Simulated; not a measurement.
# InLu3N, PBEsol: a self-consistent calculation at fixed positions

Program: an electronic-structure code (development build), plane waves with its own PAW datasets. The cell is a slab in vacuum. It was generated, and needn't be a real material.

## Input

Lengths are in Å, energies in eV and positions fractional. Keys for the starting density, mixing and convergence are left out.

```yaml
crystal:
  lattice:
    - [6.799567, 0.0, 0.0]
    - [-3.398754, -5.89163, 0.0]
    - [0.0, 0.0, 18.45094274]
  atoms:
    - { symbol: In, position: [0.745116, 0.240219, 0.53691608] }
    - { symbol: Lu, position: [0.253477, 0.243244, 0.53325755] }
    - { symbol: Lu, position: [0.747949, 0.753837, 0.53931893] }
    - { symbol: Lu, position: [0.239815, 0.749278, 0.53590016] }
    - { symbol: "N", position: [0.415942, 0.573633, 0.46068107] }
kpoints:
  mp_grid: { grid: [3, 3, 1], shift: [0.0, 0.0, 0.0] }
magnetization:
  spin_polarized: false
scf:
  occupations: { method: gaussian, width: 0.143 }
  lower_state_search: "off"
hamiltonian:
  pseudopotentials: { kind: paw }
  xc: pbesol
efield:
  axis: 3
  dipole_correction: true
  amplitude: 0.214
basis:
  ecutwfc: 420
```

## Result

- Free energy: -49734.3633 eV per cell, -9946.8727 eV per atom (its zero depends on the PAW datasets)
- Energy extrapolated to zero smearing: -49734.3144 eV per cell
- Valence electrons: 93
- k-points at the start of the run: 5
- Spin: not polarised

Electrons near each atom are the smooth valence density's integral over a sphere (radii in Å: In 1.40, Lu 1.40, N 1.02). The spheres may overlap, only waves up to 11 Å⁻¹ are summed, and the values aren't ionic charges.

| Atom | Electrons |
|---|---|
| In 1 | 11.38 |
| Lu 2 | 22.76 |
| Lu 3 | 22.74 |
| Lu 4 | 22.72 |
| N 5 | 4.51 |

Long-wave Fourier components of the smooth valence density, as its integral over the cell times exp(-iG·r), in electrons:

| h k l | d, Å | Re | Im |
|---|---|---|---|
| 0 0 1 | 18.451 | -89.3 | 18.2 |
| 0 0 2 | 9.226 | 79.0 | -34.1 |
| 0 0 3 | 6.150 | -64.1 | 46.1 |
| 0 1 0 | 5.892 | -2.16 | 13.1 |
| 1 0 0 | 5.890 | -3.78 | -13.3 |
| 1 -1 0 | 5.889 | 13.5 | 2.37 |
| 0 1 1 | 5.612 | -0.54 | -10.9 |
| 0 1 -1 | 5.612 | 4.66 | -14.1 |
| 1 0 1 | 5.611 | 4.54 | 14.2 |
| 1 0 -1 | 5.611 | 2.69 | 11.9 |
| 1 -1 1 | 5.610 | -11.7 | -0.49 |
| 1 -1 -1 | 5.610 | -14.4 | -4.02 |
| 0 1 2 | 4.965 | 3.18 | 7.93 |
| 0 1 -2 | 4.965 | -6.75 | 13.8 |

This state isn't known to be the ground state.
